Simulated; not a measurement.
# Ru, r2SCANh: a self-consistent calculation at fixed positions

Program: an electronic-structure code (development build), plane waves with its own PAW datasets. The cell is a known structure type with other elements put in, at an estimated volume. It was generated, and needn't be a real material.

## Input

Lengths are in Å, energies in eV and positions fractional. Keys for the starting density, mixing and convergence are left out.

```yaml
crystal:
  lattice:
    - [0.0, 1.943429, 1.943429]
    - [1.943429, 0.0, 1.943429]
    - [1.943429, 1.943429, 0.0]
  atoms:
    - { symbol: Ru, position: [0.0, 0.0, 0.0], spin: 2.0 }
kpoints:
  mp_grid: { grid: [8, 8, 8], shift: [0, 0, 0] }
magnetization:
  spin_polarized: true
scf:
  occupations: { method: fermi_dirac }
hamiltonian:
  pseudopotentials: { kind: paw }
  xc: r2scanh
basis:
  ecutwfc: 500
```

## Result

- Free energy: -5889.7698 eV per cell, -5889.7698 eV per atom (its zero depends on the PAW datasets)
- Energy extrapolated to zero smearing: -5889.7595 eV per cell
- Valence electrons: 16
- k-points at the start of the run: 29
- Spin: collinear, with every site's spin moment under 0.01 μB

Electrons near each atom are the smooth valence density's integral over a sphere (radii in Å: Ru 1.40). The spheres may overlap, only waves up to 11 Å⁻¹ are summed, and the values aren't ionic charges.

| Atom | Electrons |
|---|---|
| Ru 1 | 15.19 |

Long-wave Fourier components of the smooth valence density, as its integral over the cell times exp(-iG·r), in electrons:

| h k l | d, Å | Re | Im |
|---|---|---|---|
| 0 0 1 | 2.244 | 6.83 | 0.00 |
| 0 1 0 | 2.244 | 6.83 | 0.00 |
| 1 0 0 | 2.244 | 6.83 | 0.00 |
| 1 1 1 | 2.244 | 6.83 | 0.00 |
| 0 1 1 | 1.943 | 5.45 | 0.00 |
| 1 0 1 | 1.943 | 5.45 | 0.00 |
| 1 1 0 | 1.943 | 5.45 | 0.00 |
| 0 1 -1 | 1.374 | 2.39 | 0.00 |
| 1 0 -1 | 1.374 | 2.39 | 0.00 |
| 1 1 2 | 1.374 | 2.39 | 0.00 |
| 1 2 1 | 1.374 | 2.39 | 0.00 |
| 1 -1 0 | 1.374 | 2.39 | 0.00 |
| 2 1 1 | 1.374 | 2.39 | 0.00 |
| 1 1 -1 | 1.172 | 1.24 | 0.00 |

This state isn't known to be the ground state.
